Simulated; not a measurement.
# Mo2Zr2SiB, PBE: a self-consistent calculation at fixed positions

Program: an electronic-structure code (development build), plane waves with its own PAW datasets. The cell is a crystal's, with a point defect. It was generated, and needn't be a real material.

## Input

Lengths are in Å, energies in eV and positions fractional. Keys for the starting density, mixing and convergence are left out.

```yaml
crystal:
  lattice:
    - [3.584877, 0.061504, 0.007038]
    - [0.061504, 3.689759, 0.006438]
    - [0.013736, 0.012567, 7.148368]
  atoms:
    - { symbol: Mo, position: [0.017953, 0.028761, 0.998746] }
    - { symbol: Mo, position: [0.488959, 0.553619, 0.98002] }
    - { symbol: Zr, position: [0.427528, 0.022955, 0.640313] }
    - { symbol: Zr, position: [0.972467, 0.510231, 0.378084] }
    - { symbol: Si, position: [0.446325, 0.056726, 0.227942] }
    - { symbol: B, position: [0.004621, 0.524406, 0.705208] }
kpoints:
  mp_grid: { grid: [5, 5, 3], shift: [0.0, 0.0, 0.5] }
magnetization:
  spin_polarized: false
scf:
  occupations: { method: fermi_dirac }
  lower_state_search: "off"
hamiltonian:
  pseudopotentials: { kind: paw }
  xc: pbe
basis:
  ecutwfc: 420
```

## Result

- Free energy: -19072.8167 eV per cell, -3178.8028 eV per atom (its zero depends on the PAW datasets)
- Energy extrapolated to zero smearing: -19072.7802 eV per cell
- Valence electrons: 59
- k-points at the start of the run: 38
- Spin: not polarised

Electrons near each atom are the smooth valence density's integral over a sphere (radii in Å: Mo 1.40, Zr 1.40, Si 1.40, B 1.15). The spheres may overlap, only waves up to 11 Å⁻¹ are summed, and the values aren't ionic charges.

| Atom | Electrons |
|---|---|
| Mo 1 | 13.16 |
| Mo 2 | 13.03 |
| Zr 3 | 10.13 |
| Zr 4 | 10.18 |
| Si 5 | 4.07 |
| B 6 | 2.71 |

Long-wave Fourier components of the smooth valence density, as its integral over the cell times exp(-iG·r), in electrons:

| h k l | d, Å | Re | Im |
|---|---|---|---|
| 0 0 1 | 7.148 | 10.4 | 1.81 |
| 0 1 0 | 3.688 | 0.16 | 0.47 |
| 1 0 0 | 3.583 | 0.82 | -4.29 |
| 0 0 2 | 3.574 | 13.8 | 1.01 |
| 0 1 1 | 3.282 | 1.60 | 7.22 |
| 0 1 -1 | 3.273 | 1.73 | -4.34 |
| 1 0 1 | 3.208 | 1.15 | -7.64 |
| 1 0 -1 | 3.199 | -4.10 | 6.43 |
| 1 1 0 | 2.615 | 1.24 | -5.52 |
| 0 1 2 | 2.571 | -1.84 | -9.30 |
| 0 1 -2 | 2.562 | 1.10 | 11.6 |
| 1 0 2 | 2.535 | -1.94 | 6.38 |
| 1 -1 0 | 2.528 | 2.22 | -1.35 |
| 1 0 -2 | 2.526 | 3.69 | -7.38 |

This state isn't known to be the ground state.
